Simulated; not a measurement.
# Sn2H6, LC-ωPBE: a self-consistent calculation at fixed positions

Program: an electronic-structure code (development build), plane waves with its own PAW datasets. The cell is a known structure type with other elements put in, then strained and with its atoms displaced. It was generated, and needn't be a real material.

## Input

Lengths are in Å, energies in eV and positions fractional. Keys for the starting density, mixing and convergence are left out.

```yaml
crystal:
  lattice:
    - [4.371643, 0.000967, 2.6e-05]
    - [0.000967, 4.372478, -0.002811]
    - [2.6e-05, -0.002811, 4.372492]
  atoms:
    - { symbol: Sn, position: [0.992013, 0.01658, 0.996558] }
    - { symbol: Sn, position: [0.493862, 0.494173, 0.503423] }
    - { symbol: H, position: [0.250143, 0.002191, 0.492835] }
    - { symbol: H, position: [0.49654, 0.745392, 0.991871] }
    - { symbol: H, position: [0.741762, 0.980699, 0.499471] }
    - { symbol: H, position: [0.494572, 0.255616, 0.987709] }
    - { symbol: H, position: [0.001842, 0.509457, 0.731486] }
    - { symbol: H, position: [0.990317, 0.497309, 0.249165] }
kpoints:
  mp_grid: { grid: [3, 3, 3], shift: [0, 0, 0] }
magnetization:
  spin_polarized: false
scf:
  occupations: { method: fermi_dirac }
hamiltonian:
  pseudopotentials: { kind: paw }
  xc: lc_wpbe
basis:
  ecutwfc: 420
```

## Result

The hybrid ran on the mesh above. Its free energy and density were then corrected to a 4×4×4 mesh, by adding the change that a PBE run showed between the two meshes.

- Free energy: -12132.9650 eV per cell, -1516.6206 eV per atom (its zero depends on the PAW datasets)
- Valence electrons: 34
- k-points at the start of the run: 14
- Spin: not polarised

Electrons near each atom are the smooth valence density's integral over a sphere (radii in Å: Sn 1.40, H 0.66). The spheres may overlap, only waves up to 11 Å⁻¹ are summed, and the values aren't ionic charges.

| Atom | Electrons |
|---|---|
| Sn 1 | 11.80 |
| Sn 2 | 11.84 |
| H 3 | 0.57 |
| H 4 | 0.54 |
| H 5 | 0.57 |
| H 6 | 0.55 |
| H 7 | 0.56 |
| H 8 | 0.56 |

Long-wave Fourier components of the smooth valence density, as its integral over the cell times exp(-iG·r), in electrons:

| h k l | d, Å | Re | Im |
|---|---|---|---|
| 0 0 1 | 4.372 | -0.14 | 0.51 |
| 0 1 0 | 4.372 | -0.08 | -1.33 |
| 1 0 0 | 4.372 | -0.06 | 0.11 |
| 0 1 -1 | 3.094 | 15.0 | -0.59 |
| 1 1 0 | 3.092 | 14.9 | 0.15 |
| 1 0 1 | 3.091 | 15.0 | 0.60 |
| 1 0 -1 | 3.091 | 14.9 | 0.79 |
| 1 -1 0 | 3.091 | 15.0 | 1.22 |
| 0 1 1 | 3.090 | 15.0 | -0.66 |
| 1 1 -1 | 2.526 | 0.35 | -1.18 |
| 1 -1 1 | 2.525 | -0.07 | 1.34 |
| 1 1 1 | 2.524 | 0.07 | -0.58 |
| 1 -1 -1 | 2.523 | -0.02 | 0.75 |
| 0 0 2 | 2.186 | 12.7 | 0.06 |

This state isn't known to be the ground state.
